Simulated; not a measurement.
# O2Pa2Br6, B3LYP: a self-consistent calculation at fixed positions

Program: an electronic-structure code (development build), plane waves with its own PAW datasets. The cell is strained, with displaced atoms. It was generated, and needn't be a real material.

## Input

Lengths are in Å, energies in eV and positions fractional. Keys for the starting density, mixing and convergence are left out.

```yaml
crystal:
  lattice:
    - [0.079471, 3.904775, 0.031257]
    - [8.523022, -1.778797, 0.027727]
    - [3.751001, 0.007903, -8.210537]
  atoms:
    - { symbol: O, position: [0.738035, 0.45702, 0.582749] }
    - { symbol: O, position: [0.258143, 0.529866, 0.419221] }
    - { symbol: Pa, position: [0.202544, 0.391521, 0.68885] }
    - { symbol: Pa, position: [0.819416, 0.595397, 0.318124] }
    - { symbol: Br, position: [0.346471, 0.668849, 0.750961] }
    - { symbol: Br, position: [0.678102, 0.346604, 0.253011] }
    - { symbol: Br, position: [0.604772, 0.232383, 0.93203] }
    - { symbol: Br, position: [0.396661, 0.770291, 0.06675] }
    - { symbol: Br, position: [0.066209, 0.094594, 0.644374] }
    - { symbol: Br, position: [0.92829, 0.900324, 0.351818] }
kpoints:
  mp_grid: { grid: [3, 1, 1], shift: [0, 0, 0] }
magnetization:
  spin_polarized: false
scf:
  occupations: { method: methfessel_paxton, width: 0.2675 }
hamiltonian:
  pseudopotentials: { kind: paw }
  xc: b3lyp
basis:
  ecutwfc: 420
```

## Result

The hybrid ran on the mesh above. Its free energy and density were then corrected to a 5×3×3 mesh, by adding the change that a BLYP run showed between the two meshes.

- Free energy: -45238.3114 eV per cell, -4523.8311 eV per atom (its zero depends on the PAW datasets)
- Valence electrons: 80
- k-points at the start of the run: 2
- Spin: not polarised

Electrons near each atom are the smooth valence density's integral over a sphere (radii in Å: O 0.95, Pa 1.40, Br 1.40). The spheres may overlap, only waves up to 11 Å⁻¹ are summed, and the values aren't ionic charges.

| Atom | Electrons |
|---|---|
| O 1 | 5.92 |
| O 2 | 5.94 |
| Pa 3 | 9.79 |
| Pa 4 | 9.97 |
| Br 5 | 6.13 |
| Br 6 | 6.27 |
| Br 7 | 6.18 |
| Br 8 | 6.15 |
| Br 9 | 6.10 |
| Br 10 | 6.11 |

Long-wave Fourier components of the smooth valence density, as its integral over the cell times exp(-iG·r), in electrons:

| h k l | d, Å | Re | Im |
|---|---|---|---|
| 0 0 1 | 8.229 | -15.1 | 0.20 |
| 0 1 0 | 7.801 | -23.3 | -0.60 |
| 0 1 1 | 7.374 | 24.7 | 1.32 |
| 0 1 -1 | 4.767 | 0.04 | -0.11 |
| 0 1 2 | 4.477 | -0.05 | -0.93 |
| 0 2 1 | 4.269 | -18.8 | -2.33 |
| 0 0 2 | 4.114 | -9.79 | 0.59 |
| 0 2 0 | 3.900 | 4.21 | 1.62 |
| 1 0 0 | 3.825 | 0.88 | 0.15 |
| 1 -1 0 | 3.747 | 0.37 | -0.27 |
| 0 2 2 | 3.687 | 6.29 | 0.13 |
| 1 0 1 | 3.587 | 1.80 | -1.49 |
| 1 -1 -1 | 3.567 | 2.21 | -0.81 |
| 1 0 -1 | 3.361 | -21.2 | 1.01 |

This state isn't known to be the ground state.
